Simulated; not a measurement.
# S5Tl6B2, PBE: a self-consistent calculation at fixed positions

Program: an electronic-structure code (development build), plane waves with its own PAW datasets. The cell is a crystal's, with a point defect. It was generated, and needn't be a real material.

## Input

Lengths are in Å, energies in eV and positions fractional. Keys for the starting density, mixing and convergence are left out.

```yaml
crystal:
  lattice:
    - [5.442932, 0.055962, -0.009941]
    - [0.099702, 9.747538, -0.04597]
    - [-0.958008, -0.041115, 6.66194]
  atoms:
    - { symbol: S, position: [0.672429, 0.242967, 0.411853] }
    - { symbol: S, position: [0.356421, 0.7577, 0.575281] }
    - { symbol: Tl, position: [0.707514, 0.557119, 0.319413] }
    - { symbol: Tl, position: [0.263529, 0.047049, 0.643451] }
    - { symbol: Tl, position: [0.270813, 0.440349, 0.680301] }
    - { symbol: Tl, position: [0.728638, 0.952928, 0.293247] }
    - { symbol: B, position: [0.39655, 0.246053, 0.255852] }
    - { symbol: B, position: [0.627615, 0.752297, 0.739876] }
    - { symbol: S, position: [0.249352, 0.086018, 0.193795] }
    - { symbol: S, position: [0.744745, 0.93184, 0.829025] }
    - { symbol: S, position: [0.212884, 0.376385, 0.145722] }
    - { symbol: Tl, position: [0.846072, 0.249536, 0.010339] }
    - { symbol: Tl, position: [0.185415, 0.768547, 0.025299] }
kpoints:
  mp_grid: { grid: [4, 2, 3], shift: [0.5, 0.5, 0.0] }
magnetization:
  spin_polarized: false
scf:
  occupations: { method: fermi_dirac }
  lower_state_search: "off"
hamiltonian:
  pseudopotentials: { kind: paw }
  xc: pbe
basis:
  ecutwfc: 420
```

## Result

- Free energy: -73488.0260 eV per cell, -5652.9251 eV per atom (its zero depends on the PAW datasets)
- Energy extrapolated to zero smearing: -73487.9940 eV per cell
- Valence electrons: 114
- k-points at the start of the run: 12
- Spin: not polarised

Electrons near each atom are the smooth valence density's integral over a sphere (radii in Å: S 1.32, Tl 1.40, B 1.15). The spheres may overlap, only waves up to 11 Å⁻¹ are summed, and the values aren't ionic charges.

| Atom | Electrons |
|---|---|
| S 1 | 5.57 |
| S 2 | 5.52 |
| Tl 3 | 11.13 |
| Tl 4 | 11.19 |
| Tl 5 | 11.12 |
| Tl 6 | 11.19 |
| B 7 | 3.75 |
| B 8 | 2.92 |
| S 9 | 5.54 |
| S 10 | 5.33 |
| S 11 | 5.68 |
| Tl 12 | 11.33 |
| Tl 13 | 11.14 |

Long-wave Fourier components of the smooth valence density, as its integral over the cell times exp(-iG·r), in electrons:

| h k l | d, Å | Re | Im |
|---|---|---|---|
| 0 1 0 | 9.746 | 8.55 | -4.72 |
| 0 0 1 | 6.660 | 1.01 | -9.12 |
| 0 1 -1 | 5.523 | 4.52 | -1.95 |
| 0 1 1 | 5.475 | -1.32 | -0.56 |
| 1 0 0 | 5.385 | -4.00 | -4.99 |
| 0 2 0 | 4.873 | 3.49 | 6.16 |
| 1 1 0 | 4.752 | 2.73 | -1.14 |
| 1 -1 0 | 4.676 | -0.88 | 5.72 |
| 1 0 -1 | 4.518 | -5.96 | 0.56 |
| 1 1 -1 | 4.134 | 12.4 | 2.69 |
| 1 -1 -1 | 4.064 | -5.28 | 5.96 |
| 0 2 -1 | 3.950 | -15.9 | 4.85 |
| 1 0 1 | 3.921 | 35.1 | 0.53 |
| 0 2 1 | 3.915 | -25.1 | 7.06 |

This state isn't known to be the ground state.
